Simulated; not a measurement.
# Ag2Co2S4, a composed functional: a self-consistent calculation at fixed positions

Program: an electronic-structure code (development build), plane waves with its own PAW datasets. The cell is a known structure type with other elements put in, then strained and with its atoms displaced. It was generated, and needn't be a real material.

## Input

Lengths are in Å, energies in eV and positions fractional. Keys for the starting density, mixing and convergence are left out.

```yaml
crystal:
  lattice:
    - [2.5e-05, 5.552472, 0.00095]
    - [5.546686, 2.5e-05, 0.000926]
    - [2.772432, 2.775301, -5.531144]
  atoms:
    - { symbol: Ag, position: [0.014036, 0.996639, 0.009315] }
    - { symbol: Ag, position: [0.709619, 0.261505, 0.49795] }
    - { symbol: Co, position: [0.516098, 0.475822, 0.026244] }
    - { symbol: Co, position: [0.237463, 0.711554, 0.498753] }
    - { symbol: S, position: [0.411595, 0.37275, 0.731864] }
    - { symbol: S, position: [0.573139, 0.121338, 0.238141] }
    - { symbol: S, position: [0.924381, 0.889126, 0.700248] }
    - { symbol: S, position: [0.150061, 0.631744, 0.224894] }
kpoints:
  mp_grid: { grid: [4, 4, 3], shift: [0.5, 0.0, 0.0] }
magnetization:
  spin_polarized: false
scf:
  occupations: { method: gaussian, width: 0.1326 }
  lower_state_search: "off"
hamiltonian:
  pseudopotentials: { kind: paw }
  xc: { exchange: r2scan, correlation: pbesol }
basis:
  ecutwfc: 500
```

## Result

- Free energy: -29128.9366 eV per cell, -3641.1171 eV per atom (its zero depends on the PAW datasets)
- Energy extrapolated to zero smearing: -29128.8993 eV per cell
- Valence electrons: 96
- k-points at the start of the run: 24
- Spin: not polarised

Electrons near each atom are the smooth valence density's integral over a sphere (radii in Å: Ag 1.40, Co 1.39, S 1.32). The spheres may overlap, only waves up to 11 Å⁻¹ are summed, and the values aren't ionic charges.

| Atom | Electrons |
|---|---|
| Ag 1 | 18.12 |
| Ag 2 | 18.33 |
| Co 3 | 16.55 |
| Co 4 | 16.46 |
| S 5 | 5.61 |
| S 6 | 5.51 |
| S 7 | 5.28 |
| S 8 | 5.42 |

Long-wave Fourier components of the smooth valence density, as its integral over the cell times exp(-iG·r), in electrons:

| h k l | d, Å | Re | Im |
|---|---|---|---|
| 0 0 1 | 5.532 | -1.13 | -3.95 |
| 1 0 0 | 4.963 | -2.88 | -1.22 |
| 1 0 1 | 4.962 | 2.53 | 1.54 |
| 0 1 0 | 4.959 | -2.86 | -3.58 |
| 0 1 1 | 4.958 | 5.46 | 0.87 |
| 1 1 1 | 3.924 | 0.52 | -8.67 |
| 1 -1 0 | 3.924 | 0.50 | -10.0 |
| 1 1 0 | 3.201 | 52.5 | 17.3 |
| 1 -1 -1 | 3.201 | 48.6 | -10.7 |
| 1 -1 1 | 3.201 | 48.9 | 6.25 |
| 1 1 2 | 3.200 | 52.8 | -10.1 |
| 1 0 -1 | 3.073 | 2.73 | -2.41 |
| 1 0 2 | 3.072 | -0.14 | 2.78 |
| 0 1 -1 | 3.072 | 3.90 | -2.64 |

This state isn't known to be the ground state.
